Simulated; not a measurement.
# Cs2SbAuCl6, r2SCAN: a self-consistent calculation at fixed positions

Program: an electronic-structure code (development build), plane waves with its own PAW datasets. The cell is a known structure type with other elements put in, at an estimated volume. It was generated, and needn't be a real material.

## Input

Lengths are in Å, energies in eV and positions fractional. Keys for the starting density, mixing and convergence are left out.

```yaml
crystal:
  lattice:
    - [0.0, 5.410307, 5.410307]
    - [5.410307, 0.0, 5.410307]
    - [5.410307, 5.410307, 0.0]
  atoms:
    - { symbol: Cs, position: [0.25, 0.25, 0.25] }
    - { symbol: Cs, position: [0.75, 0.75, 0.75] }
    - { symbol: Sb, position: [0.0, 0.0, 0.0] }
    - { symbol: Au, position: [0.5, 0.5, 0.5] }
    - { symbol: Cl, position: [0.75373, 0.24627, 0.24627] }
    - { symbol: Cl, position: [0.24627, 0.75373, 0.24627] }
    - { symbol: Cl, position: [0.24627, 0.75373, 0.75373] }
    - { symbol: Cl, position: [0.75373, 0.24627, 0.75373] }
    - { symbol: Cl, position: [0.24627, 0.24627, 0.75373] }
    - { symbol: Cl, position: [0.75373, 0.75373, 0.24627] }
kpoints:
  mp_grid: { grid: [3, 3, 3], shift: [0.0, 0.0, 0.0] }
magnetization:
  spin_polarized: false
scf:
  occupations: { method: cold, width: 0.051 }
  lower_state_search: "off"
hamiltonian:
  pseudopotentials: { kind: paw }
  xc: r2scan
basis:
  ecutwfc: 500
```

## Result

- Free energy: -37549.4123 eV per cell, -3754.9412 eV per atom (its zero depends on the PAW datasets)
- Energy extrapolated to zero smearing: -37549.4123 eV per cell
- Valence electrons: 94
- k-points at the start of the run: 4
- Spin: not polarised

Electrons near each atom are the smooth valence density's integral over a sphere (radii in Å: Cs 1.40, Sb 1.40, Au 1.40, Cl 1.28). The spheres may overlap, only waves up to 11 Å⁻¹ are summed, and the values aren't ionic charges.

| Atom | Electrons |
|---|---|
| Cs 1 | 6.66 |
| Cs 2 | 6.66 |
| Sb 3 | 12.77 |
| Au 4 | 17.60 |
| Cl 5 | 6.20 |
| Cl 6 | 6.20 |
| Cl 7 | 6.20 |
| Cl 8 | 6.20 |
| Cl 9 | 6.20 |
| Cl 10 | 6.20 |

Long-wave Fourier components of the smooth valence density, as its integral over the cell times exp(-iG·r), in electrons:

| h k l | d, Å | Re | Im |
|---|---|---|---|
| 0 1 0 | 6.247 | -3.22 | 0.00 |
| 1 0 0 | 6.247 | -3.22 | 0.00 |
| 1 1 1 | 6.247 | -3.22 | 0.00 |
| 0 0 1 | 6.247 | -3.22 | 0.00 |
| 0 1 1 | 5.410 | 27.5 | 0.00 |
| 1 0 1 | 5.410 | 27.5 | 0.00 |
| 1 1 0 | 5.410 | 27.5 | 0.00 |
| 1 2 1 | 3.826 | 23.7 | 0.00 |
| 1 -1 0 | 3.826 | 23.7 | 0.00 |
| 2 1 1 | 3.826 | 23.7 | 0.00 |
| 0 1 -1 | 3.826 | 23.7 | 0.00 |
| 1 0 -1 | 3.826 | 23.7 | 0.00 |
| 1 1 2 | 3.826 | 23.7 | 0.00 |
| 0 2 1 | 3.263 | -3.46 | 0.00 |

This state isn't known to be the ground state.
